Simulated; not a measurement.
# I4Bi4, PBE: a self-consistent calculation at fixed positions

Program: an electronic-structure code (development build), plane waves with its own PAW datasets. The cell is strained, with displaced atoms. It was generated, and needn't be a real material.

## Input

Lengths are in Å, energies in eV and positions fractional. Keys for the starting density, mixing and convergence are left out.

```yaml
crystal:
  lattice:
    - [0.051105, 4.470182, -0.022816]
    - [7.18002, -2.152112, -0.004352]
    - [3.247369, 0.08858, -10.161622]
  atoms:
    - { symbol: I, position: [0.820817, 0.685889, 0.632644] }
    - { symbol: I, position: [0.116595, 0.308984, 0.392887] }
    - { symbol: Bi, position: [0.2122, 0.417012, 0.724003] }
    - { symbol: Bi, position: [0.800053, 0.622022, 0.265608] }
    - { symbol: Bi, position: [0.879863, 0.631657, 0.963906] }
    - { symbol: Bi, position: [0.239469, 0.37025, 0.994091] }
    - { symbol: I, position: [0.505694, 0.054356, 0.801636] }
    - { symbol: I, position: [0.507091, 0.934166, 0.215428] }
kpoints:
  mp_grid: { grid: [4, 3, 2], shift: [0.5, 0.5, 0.5] }
magnetization:
  spin_polarized: false
scf:
  occupations: { method: fermi_dirac }
  lower_state_search: "off"
hamiltonian:
  pseudopotentials: { kind: paw }
  xc: pbe
basis:
  ecutwfc: 420
```

## Result

- Free energy: -79638.9783 eV per cell, -9954.8723 eV per atom (its zero depends on the PAW datasets)
- Energy extrapolated to zero smearing: -79638.9714 eV per cell
- Valence electrons: 128
- k-points at the start of the run: 12
- Spin: not polarised

Electrons near each atom are the smooth valence density's integral over a sphere (radii in Å: I 1.40, Bi 1.40). The spheres may overlap, only waves up to 11 Å⁻¹ are summed, and the values aren't ionic charges.

| Atom | Electrons |
|---|---|
| I 1 | 15.11 |
| I 2 | 15.05 |
| Bi 3 | 12.77 |
| Bi 4 | 12.66 |
| Bi 5 | 12.86 |
| Bi 6 | 12.95 |
| I 7 | 15.04 |
| I 8 | 15.06 |

Long-wave Fourier components of the smooth valence density, as the integral over the cell of the density times exp(-iG·r), in electrons:

| h k l | d, Å | Re | Im |
|---|---|---|---|
| 0 0 1 | 10.154 | 9.21 | 4.96 |
| 0 1 0 | 6.858 | -21.3 | 3.34 |
| 0 1 1 | 6.717 | 6.18 | -3.55 |
| 0 0 2 | 5.077 | -21.9 | 6.85 |
| 0 1 -1 | 5.015 | -3.07 | 5.81 |
| 0 1 2 | 4.853 | 3.81 | -7.82 |
| 1 0 0 | 4.273 | 3.50 | 0.47 |
| 1 -1 0 | 4.226 | 4.07 | 2.06 |
| 1 0 1 | 4.095 | -5.63 | -4.08 |
| 1 -1 -1 | 4.024 | -15.5 | -7.70 |
| 1 0 -1 | 3.798 | -14.3 | -2.80 |
| 1 -1 1 | 3.789 | -2.29 | -4.10 |
| 0 2 1 | 3.600 | 25.6 | 3.24 |
| 0 1 -2 | 3.589 | -37.0 | -7.70 |

This state isn't known to be the ground state.
